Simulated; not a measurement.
# KF6RhRb2, PBE: a self-consistent calculation at fixed positions

Program: an electronic-structure code (development build), plane waves with its own PAW datasets. The cell matches entry 1539954 of the Crystallography Open Database, at 1.005 times its volume per atom.

## Input

Lengths are in Å, energies in eV and positions fractional. Keys for the starting density, mixing and convergence are left out.

```yaml
crystal:
  lattice:
    - [0.0, 4.445685, 4.445685]
    - [4.445685, 0.0, 4.445685]
    - [4.445685, 4.445685, 0.0]
  atoms:
    - { symbol: K, position: [0.5, 0.5, 0.5] }
    - { symbol: F, position: [0.776, 0.224, 0.224] }
    - { symbol: F, position: [0.224, 0.776, 0.224] }
    - { symbol: F, position: [0.224, 0.776, 0.776] }
    - { symbol: F, position: [0.776, 0.224, 0.776] }
    - { symbol: F, position: [0.224, 0.224, 0.776] }
    - { symbol: F, position: [0.776, 0.776, 0.224] }
    - { symbol: Rh, position: [0.0, 0.0, 0.0] }
    - { symbol: Rb, position: [0.25, 0.25, 0.25] }
    - { symbol: Rb, position: [0.75, 0.75, 0.75] }
kpoints:
  mp_grid: { grid: [4, 4, 4], shift: [0.0, 0.0, 0.0] }
magnetization:
  spin_polarized: false
scf:
  occupations: { method: cold, width: 0.0496 }
  lower_state_search: "off"
hamiltonian:
  pseudopotentials: { kind: paw }
  xc: pbe
basis:
  ecutwfc: 420
```

## Result

- Free energy: -19332.5747 eV per cell, -1933.2575 eV per atom (its zero depends on the PAW datasets)
- Energy extrapolated to zero smearing: -19332.5747 eV per cell
- Valence electrons: 86
- k-points at the start of the run: 8
- Spin: not polarised

Electrons near each atom are the smooth valence density's integral over a sphere (radii in Å: K 1.40, F 0.96, Rh 1.40, Rb 1.40). The spheres may overlap, only waves up to 11 Å⁻¹ are summed, and the values aren't ionic charges.

| Atom | Electrons |
|---|---|
| K 1 | 7.97 |
| F 2 | 6.70 |
| F 3 | 6.70 |
| F 4 | 6.70 |
| F 5 | 6.70 |
| F 6 | 6.70 |
| F 7 | 6.70 |
| Rh 8 | 16.61 |
| Rb 9 | 7.44 |
| Rb 10 | 7.44 |

Long-wave Fourier components of the smooth valence density, as its integral over the cell times exp(-iG·r), in electrons:

| h k l | d, Å | Re | Im |
|---|---|---|---|
| 0 0 1 | 5.133 | 13.4 | 0.00 |
| 0 1 0 | 5.133 | 13.4 | 0.00 |
| 1 0 0 | 5.133 | 13.4 | 0.00 |
| 1 1 1 | 5.133 | 13.4 | 0.00 |
| 0 1 1 | 4.446 | 21.3 | 0.00 |
| 1 0 1 | 4.446 | 21.3 | 0.00 |
| 1 1 0 | 4.446 | 21.3 | 0.00 |
| 1 2 1 | 3.144 | 14.9 | 0.00 |
| 2 1 1 | 3.144 | 14.9 | 0.00 |
| 0 1 -1 | 3.144 | 14.9 | 0.00 |
| 1 0 -1 | 3.144 | 14.9 | 0.00 |
| 1 1 2 | 3.144 | 14.9 | 0.00 |
| 1 -1 0 | 3.144 | 14.9 | 0.00 |
| 0 1 2 | 2.681 | 3.50 | 0.00 |

This state isn't known to be the ground state.
